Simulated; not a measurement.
# NiFe, PBE0: a self-consistent calculation at fixed positions

Program: an electronic-structure code (development build), plane waves with its own PAW datasets. The cell is a known structure type with other elements put in, at an estimated volume. It was generated, and needn't be a real material.

## Input

Lengths are in Å, energies in eV and positions fractional. Keys for the starting density, mixing and convergence are left out.

```yaml
crystal:
  lattice:
    - [2.862067, 0.0, 0.0]
    - [0.0, 2.862067, 0.0]
    - [0.0, 0.0, 2.862067]
  atoms:
    - { symbol: Ni, position: [0.5, 0.5, 0.5], spin: 2.0 }
    - { symbol: Fe, position: [0.0, 0.0, 0.0], spin: -4.0 }
kpoints:
  mp_grid: { grid: [6, 6, 6], shift: [0, 0, 0] }
magnetization:
  spin_polarized: true
scf:
  occupations: { method: fermi_dirac }
hamiltonian:
  pseudopotentials: { kind: paw }
  xc: pbe0
basis:
  ecutwfc: 420
```

## Result

- Free energy: -10317.3489 eV per cell, -5158.6744 eV per atom (its zero depends on the PAW datasets)
- Energy extrapolated to zero smearing: -10317.3462 eV per cell
- Valence electrons: 34
- k-points at the start of the run: 20
- Spin: collinear
- Total spin moment of the cell: about -4.1 μB

Electrons near each atom are the smooth valence density's integral over a sphere (radii in Å: Ni 1.38, Fe 1.40). The spheres may overlap, only waves up to 11 Å⁻¹ are summed, and the values aren't ionic charges. The spin moments are the program's own, from other spheres that don't overlap.

| Atom | Electrons | Spin moment, μB |
|---|---|---|
| Ni 1 | 17.90 | -0.95 |
| Fe 2 | 15.61 | -3.35 |

Long-wave Fourier components of the smooth valence density, as the integral over the cell of the density times exp(-iG·r), in electrons:

| h k l | d, Å | Re | Im |
|---|---|---|---|
| 0 0 1 | 2.862 | -2.30 | 0.00 |
| 0 1 0 | 2.862 | -2.25 | 0.00 |
| 1 0 0 | 2.862 | -2.30 | 0.00 |
| 0 1 1 | 2.024 | 19.0 | 0.00 |
| 0 1 -1 | 2.024 | 19.0 | 0.00 |
| 1 0 1 | 2.024 | 19.0 | 0.00 |
| 1 0 -1 | 2.024 | 19.1 | 0.00 |
| 1 1 0 | 2.024 | 19.0 | 0.00 |
| 1 -1 0 | 2.024 | 19.0 | 0.00 |
| 1 1 1 | 1.652 | -2.03 | 0.00 |
| 1 1 -1 | 1.652 | -1.85 | 0.00 |
| 1 -1 1 | 1.652 | -2.03 | 0.00 |
| 1 -1 -1 | 1.652 | -1.85 | 0.00 |
| 0 0 2 | 1.431 | 12.9 | 0.00 |

This state isn't known to be the ground state.
